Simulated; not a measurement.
# Be3F6, PBE: a self-consistent calculation at fixed positions

Program: an electronic-structure code (development build), plane waves with its own PAW datasets. The cell is strained, with displaced atoms. It was generated, and needn't be a real material.

## Input

Lengths are in Å, energies in eV and positions fractional. Keys for the starting density, mixing and convergence are left out.

```yaml
crystal:
  lattice:
    - [4.463596, -0.014575, 0.036117]
    - [-2.24442, 4.087109, 0.114593]
    - [0.039946, 0.169412, 5.275459]
  atoms:
    - { symbol: Be, position: [0.449531, 0.987973, 0.337782] }
    - { symbol: Be, position: [0.994772, 0.465489, 0.675194] }
    - { symbol: Be, position: [0.538862, 0.524619, 0.99746] }
    - { symbol: F, position: [0.40295, 0.249252, 0.210888] }
    - { symbol: F, position: [0.727721, 0.14008, 0.5676] }
    - { symbol: F, position: [0.827735, 0.578152, 0.876797] }
    - { symbol: F, position: [0.270505, 0.424936, 0.775582] }
    - { symbol: F, position: [0.147912, 0.744628, 0.457005] }
    - { symbol: F, position: [0.595456, 0.846543, 0.116175] }
kpoints:
  mp_grid: { grid: [5, 5, 4], shift: [0.5, 0.5, 0.5] }
magnetization:
  spin_polarized: false
scf:
  occupations: { method: fermi_dirac }
  lower_state_search: "off"
hamiltonian:
  pseudopotentials: { kind: paw }
  xc: pbe
basis:
  ecutwfc: 420
```

## Result

- Free energy: -5139.9472 eV per cell, -571.1052 eV per atom (its zero depends on the PAW datasets)
- Energy extrapolated to zero smearing: -5139.9472 eV per cell
- Valence electrons: 48
- k-points at the start of the run: 50
- Spin: not polarised

Electrons near each atom are the smooth valence density's integral over a sphere (radii in Å: Be 1.31, F 0.96). The spheres may overlap, only waves up to 11 Å⁻¹ are summed, and the values aren't ionic charges.

| Atom | Electrons |
|---|---|
| Be 1 | 6.39 |
| Be 2 | 6.40 |
| Be 3 | 6.96 |
| F 4 | 6.87 |
| F 5 | 6.80 |
| F 6 | 6.92 |
| F 7 | 6.86 |
| F 8 | 6.89 |
| F 9 | 6.81 |

Long-wave Fourier components of the smooth valence density, as its integral over the cell times exp(-iG·r), in electrons:

| h k l | d, Å | Re | Im |
|---|---|---|---|
| 0 0 1 | 5.267 | -0.05 | 1.34 |
| 0 1 0 | 4.073 | -4.42 | 0.42 |
| 1 -1 0 | 3.926 | -4.03 | -0.36 |
| 1 0 0 | 3.902 | -5.88 | 0.42 |
| 0 1 1 | 3.328 | -4.00 | -7.99 |
| 1 0 1 | 3.205 | -8.56 | 12.2 |
| 1 -1 -1 | 3.174 | 14.9 | 0.87 |
| 0 1 -1 | 3.126 | -7.29 | 12.1 |
| 1 -1 1 | 3.122 | 7.39 | -0.53 |
| 1 0 -1 | 3.070 | -3.15 | -4.51 |
| 0 0 2 | 2.633 | -0.93 | -1.91 |
| 1 -2 0 | 2.327 | -5.74 | 9.44 |
| 1 1 0 | 2.313 | -5.77 | 9.94 |
| 0 1 2 | 2.280 | 0.69 | -1.81 |

This state isn't known to be the ground state.
